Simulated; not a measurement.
# Hf4Si4Ag4, r2SCAN: a self-consistent calculation at fixed positions

Program: an electronic-structure code (development build), plane waves with its own PAW datasets. The cell is a known structure type with other elements put in, at an estimated volume, with no exact symmetry. It was generated, and needn't be a real material.

## Input

Lengths are in Å, energies in eV and positions fractional. Keys for the starting density, mixing and convergence are left out.

```yaml
crystal:
  lattice:
    - [7.14474946, -0.18221665, 0.03461386]
    - [-0.10850708, 3.99527605, -0.04887217]
    - [0.03769037, -0.08936408, 7.83272131]
  atoms:
    - { symbol: Hf, position: [0.995129, 0.281378, 0.67667] }
    - { symbol: Hf, position: [0.508655, 0.718808, 0.198353] }
    - { symbol: Hf, position: [0.539736, 0.270294, 0.83076] }
    - { symbol: Hf, position: [0.957621, 0.661981, 0.332378] }
    - { symbol: Si, position: [0.291128, 0.176135, 0.389575] }
    - { symbol: Si, position: [0.248251, 0.683494, 0.900906] }
    - { symbol: Si, position: [0.754496, 0.200647, 0.127218] }
    - { symbol: Si, position: [0.761335, 0.715416, 0.596967] }
    - { symbol: Ag, position: [0.155885, 0.208948, 0.060405] }
    - { symbol: Ag, position: [0.352566, 0.766206, 0.565861] }
    - { symbol: Ag, position: [0.649869, 0.219018, 0.429693] }
    - { symbol: Ag, position: [0.812158, 0.724255, 0.927654] }
kpoints:
  mp_grid: { grid: [3, 5, 3], shift: [0.0, 0.5, 0.5] }
magnetization:
  spin_polarized: false
scf:
  occupations: { method: fermi_dirac }
  lower_state_search: "off"
hamiltonian:
  pseudopotentials: { kind: paw }
  xc: r2scan
basis:
  ecutwfc: 500
```

## Result

- Free energy: -95905.3739 eV per cell, -7992.1145 eV per atom (its zero depends on the PAW datasets)
- Energy extrapolated to zero smearing: -95905.2725 eV per cell
- Valence electrons: 196
- k-points at the start of the run: 23
- Spin: not polarised

Electrons near each atom are the smooth valence density's integral over a sphere (radii in Å: Hf 1.40, Si 1.40, Ag 1.40). The spheres may overlap, only waves up to 11 Å⁻¹ are summed, and the values aren't ionic charges.

| Atom | Electrons |
|---|---|
| Hf 1 | 23.85 |
| Hf 2 | 23.91 |
| Hf 3 | 23.81 |
| Hf 4 | 23.89 |
| Si 5 | 3.54 |
| Si 6 | 3.43 |
| Si 7 | 3.64 |
| Si 8 | 3.72 |
| Ag 9 | 18.25 |
| Ag 10 | 18.33 |
| Ag 11 | 18.49 |
| Ag 12 | 18.35 |

Long-wave Fourier components of the smooth valence density, as its integral over the cell times exp(-iG·r), in electrons:

| h k l | d, Å | Re | Im |
|---|---|---|---|
| 0 0 1 | 7.831 | -3.37 | -1.07 |
| 1 0 0 | 7.137 | -4.93 | 16.1 |
| 1 0 1 | 5.298 | -5.63 | 3.89 |
| 1 0 -1 | 5.252 | -6.36 | -3.22 |
| 0 1 0 | 3.990 | -15.2 | -2.24 |
| 0 0 2 | 3.915 | -8.15 | 8.19 |
| 0 1 -1 | 3.589 | -37.7 | -6.00 |
| 2 0 0 | 3.568 | 41.6 | -2.15 |
| 1 -1 0 | 3.563 | -7.17 | -1.97 |
| 0 1 1 | 3.522 | 40.1 | -1.15 |
| 1 0 2 | 3.445 | -34.0 | -12.7 |
| 1 0 -2 | 3.420 | 37.9 | -2.02 |
| 1 1 0 | 3.408 | -10.5 | -12.9 |
| 1 -1 1 | 3.275 | 45.2 | -8.36 |

This state isn't known to be the ground state.
